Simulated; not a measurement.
# HoAs, a composed functional: a self-consistent calculation at fixed positions

Program: an electronic-structure code (development build), plane waves with its own PAW datasets. The cell is a known structure type with other elements put in, at an estimated volume. It was generated, and needn't be a real material.

## Input

Lengths are in Å, energies in eV and positions fractional. Keys for the starting density, mixing and convergence are left out.

```yaml
crystal:
  lattice:
    - [0.0, 2.910735, 2.910735]
    - [2.910735, 0.0, 2.910735]
    - [2.910735, 2.910735, 0.0]
  atoms:
    - { symbol: Ho, position: [0.0, 0.0, 0.0] }
    - { symbol: As, position: [0.5, 0.5, 0.5] }
kpoints:
  mp_grid: { grid: [3, 3, 3], shift: [0, 0, 0] }
magnetization:
  spin_polarized: false
scf:
  occupations: { method: fermi_dirac }
hamiltonian:
  pseudopotentials: { kind: paw }
  xc:
    exchange: pbe
    correlation: pbe
    exx: { coeff: 0.472, omega: 0.243 }
basis:
  ecutwfc: 420
```

## Result

The hybrid ran on the mesh above. Its free energy and density were then corrected to a 5×5×5 mesh, by adding the change that a PBE run showed between the two meshes.

- Free energy: -16177.0139 eV per cell, -8088.5069 eV per atom (its zero depends on the PAW datasets)
- Valence electrons: 36
- Spin: not polarised

Electrons near each atom are the smooth valence density's integral over a sphere (radii in Å: Ho 1.40, As 1.40). The spheres may overlap, only waves up to 11 Å⁻¹ are summed, and the values aren't ionic charges.

| Atom | Electrons |
|---|---|
| Ho 1 | 18.60 |
| As 2 | 14.29 |

Long-wave Fourier components of the smooth valence density, as its integral over the cell times exp(-iG·r), in electrons:

| h k l | d, Å | Re | Im |
|---|---|---|---|
| 0 0 1 | 3.361 | 3.43 | 0.00 |
| 0 1 0 | 3.361 | 3.43 | 0.00 |
| 1 0 0 | 3.361 | 3.43 | 0.00 |
| 1 1 1 | 3.361 | 3.43 | 0.00 |
| 0 1 1 | 2.911 | 23.0 | 0.00 |
| 1 0 1 | 2.911 | 23.0 | 0.00 |
| 1 1 0 | 2.911 | 23.0 | 0.00 |
| 0 1 -1 | 2.058 | 16.9 | 0.00 |
| 1 0 -1 | 2.058 | 16.9 | 0.00 |
| 1 1 2 | 2.058 | 16.9 | 0.00 |
| 1 2 1 | 2.058 | 16.9 | 0.00 |
| 1 -1 0 | 2.058 | 16.9 | 0.00 |
| 2 1 1 | 2.058 | 16.9 | 0.00 |
| 0 1 2 | 1.755 | 1.72 | 0.00 |

A later search on this cell and these settings reached a lower state, so the state above isn't the ground state.
